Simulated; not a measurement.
# LiCd2O6Cl, PBE: a self-consistent calculation at fixed positions

Program: an electronic-structure code (development build), plane waves with its own PAW datasets. The cell is a known structure type with other elements put in, then strained and with its atoms displaced. It was generated, and needn't be a real material.

## Input

Lengths are in Å, energies in eV and positions fractional. Keys for the starting density, mixing and convergence are left out.

```yaml
crystal:
  lattice:
    - [5.395903, 0.121507, 0.036785]
    - [-2.592723, 4.685035, 0.0621]
    - [0.051619, 0.130425, 7.615495]
  atoms:
    - { symbol: Li, position: [0.991097, 0.005233, 0.020958] }
    - { symbol: Cd, position: [0.329182, 0.678583, 0.005079] }
    - { symbol: Cd, position: [0.685778, 0.346932, 0.015247] }
    - { symbol: O, position: [0.035543, 0.637345, 0.141811] }
    - { symbol: O, position: [0.350368, 0.32474, 0.139674] }
    - { symbol: O, position: [0.639362, 0.990484, 0.145617] }
    - { symbol: O, position: [0.372609, 0.027928, 0.874215] }
    - { symbol: O, position: [0.665431, 0.645046, 0.866656] }
    - { symbol: O, position: [0.03954, 0.420268, 0.864922] }
    - { symbol: Cl, position: [0.014171, 0.999026, 0.50414] }
kpoints:
  mp_grid: { grid: [4, 4, 3], shift: [0.5, 0.0, 0.0] }
magnetization:
  spin_polarized: false
scf:
  occupations: { method: fermi_dirac }
  lower_state_search: "off"
hamiltonian:
  pseudopotentials: { kind: paw }
  xc: pbe
basis:
  ecutwfc: 420
```

## Result

- Free energy: -21178.7579 eV per cell, -2117.8758 eV per atom (its zero depends on the PAW datasets)
- Energy extrapolated to zero smearing: -21178.5943 eV per cell
- Valence electrons: 86
- k-points at the start of the run: 24
- Spin: not polarised

Electrons near each atom are the smooth valence density's integral over a sphere (radii in Å: Li 1.40, Cd 1.40, O 0.95, Cl 1.28). The spheres may overlap, only waves up to 11 Å⁻¹ are summed, and the values aren't ionic charges.

| Atom | Electrons |
|---|---|
| Li 1 | 2.94 |
| Cd 2 | 19.78 |
| Cd 3 | 19.47 |
| O 4 | 5.59 |
| O 5 | 5.44 |
| O 6 | 5.47 |
| O 7 | 5.43 |
| O 8 | 5.44 |
| O 9 | 5.50 |
| Cl 10 | 5.82 |

Long-wave Fourier components of the smooth valence density, as its integral over the cell times exp(-iG·r), in electrons:

| h k l | d, Å | Re | Im |
|---|---|---|---|
| 0 0 1 | 7.612 | 55.4 | -3.30 |
| 1 0 0 | 4.779 | -9.48 | -1.61 |
| 0 1 0 | 4.740 | -12.3 | 1.61 |
| 1 -1 0 | 4.600 | -14.6 | -2.12 |
| 1 0 1 | 4.099 | -17.6 | 0.70 |
| 0 1 1 | 4.086 | -21.7 | 0.45 |
| 1 0 -1 | 3.997 | -17.9 | -1.24 |
| 0 1 -1 | 3.964 | -18.4 | 2.25 |
| 1 -1 -1 | 3.947 | -22.1 | -2.51 |
| 1 -1 1 | 3.927 | -21.4 | 0.62 |
| 0 0 2 | 3.806 | 32.1 | -4.36 |
| 1 0 2 | 3.018 | -5.34 | 0.72 |
| 0 1 2 | 3.018 | -9.71 | 0.54 |
| 1 -1 -2 | 2.941 | -8.74 | -2.52 |

This state isn't known to be the ground state.
